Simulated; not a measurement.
# KH6, PBE: a self-consistent calculation at fixed positions

Program: an electronic-structure code (development build), plane waves with its own PAW datasets. The cell is a known structure type with other elements put in, then strained and with its atoms displaced. It was generated, and needn't be a real material.

## Input

Lengths are in Å, energies in eV and positions fractional. Keys for the starting density, mixing and convergence are left out.

```yaml
crystal:
  lattice:
    - [4.327226, 0.01007, 0.051543]
    - [0.01007, 4.250743, 0.013217]
    - [0.051543, 0.013217, 4.22962]
  atoms:
    - { symbol: K, position: [0.987022, 0.988855, 0.961328] }
    - { symbol: H, position: [0.210178, 0.496834, 0.500678] }
    - { symbol: H, position: [0.507605, 0.205097, 0.464643] }
    - { symbol: H, position: [0.780021, 0.517098, 0.495349] }
    - { symbol: H, position: [0.519664, 0.759187, 0.503206] }
    - { symbol: H, position: [0.496704, 0.488019, 0.217245] }
    - { symbol: H, position: [0.491858, 0.494898, 0.827793] }
kpoints:
  mp_grid: { grid: [4, 4, 4], shift: [0.5, 0.5, 0.0] }
magnetization:
  spin_polarized: false
scf:
  occupations: { method: methfessel_paxton, width: 0.0233 }
  lower_state_search: "off"
hamiltonian:
  pseudopotentials: { kind: paw }
  xc: pbe
total_charge: 2
basis:
  ecutwfc: 420
```

## Result

- Free energy: -1626.2876 eV per cell, -232.3268 eV per atom (its zero depends on the PAW datasets)
- Energy extrapolated to zero smearing: -1626.2875 eV per cell
- Valence electrons: 13
- k-points at the start of the run: 32
- Spin: not polarised

Electrons near each atom are the smooth valence density's integral over a sphere (radii in Å: K 1.40, H 0.66). The spheres may overlap, only waves up to 11 Å⁻¹ are summed, and the values aren't ionic charges.

| Atom | Electrons |
|---|---|
| K 1 | 7.73 |
| H 2 | 0.36 |
| H 3 | 0.36 |
| H 4 | 0.38 |
| H 5 | 0.39 |
| H 6 | 0.40 |
| H 7 | 0.37 |

Long-wave Fourier components of the smooth valence density, as its integral over the cell times exp(-iG·r), in electrons:

| h k l | d, Å | Re | Im |
|---|---|---|---|
| 1 0 0 | 4.326 | 4.13 | 0.62 |
| 0 1 0 | 4.251 | 4.03 | 0.48 |
| 0 0 1 | 4.229 | 4.13 | 1.32 |
| 1 0 1 | 3.061 | 5.36 | 1.68 |
| 1 1 0 | 3.039 | 5.61 | 0.84 |
| 1 -1 0 | 3.025 | 5.93 | 0.05 |
| 0 1 1 | 3.007 | 5.14 | 1.49 |
| 0 1 -1 | 2.989 | 5.69 | -1.03 |
| 1 0 -1 | 2.988 | 5.39 | -1.10 |
| 1 1 1 | 2.493 | 4.57 | 1.63 |
| 1 -1 1 | 2.475 | 4.18 | 0.99 |
| 1 -1 -1 | 2.446 | 4.48 | -0.93 |
| 1 1 -1 | 2.443 | 4.48 | -0.28 |
| 2 0 0 | 2.163 | 4.05 | 0.45 |

This state isn't known to be the ground state.
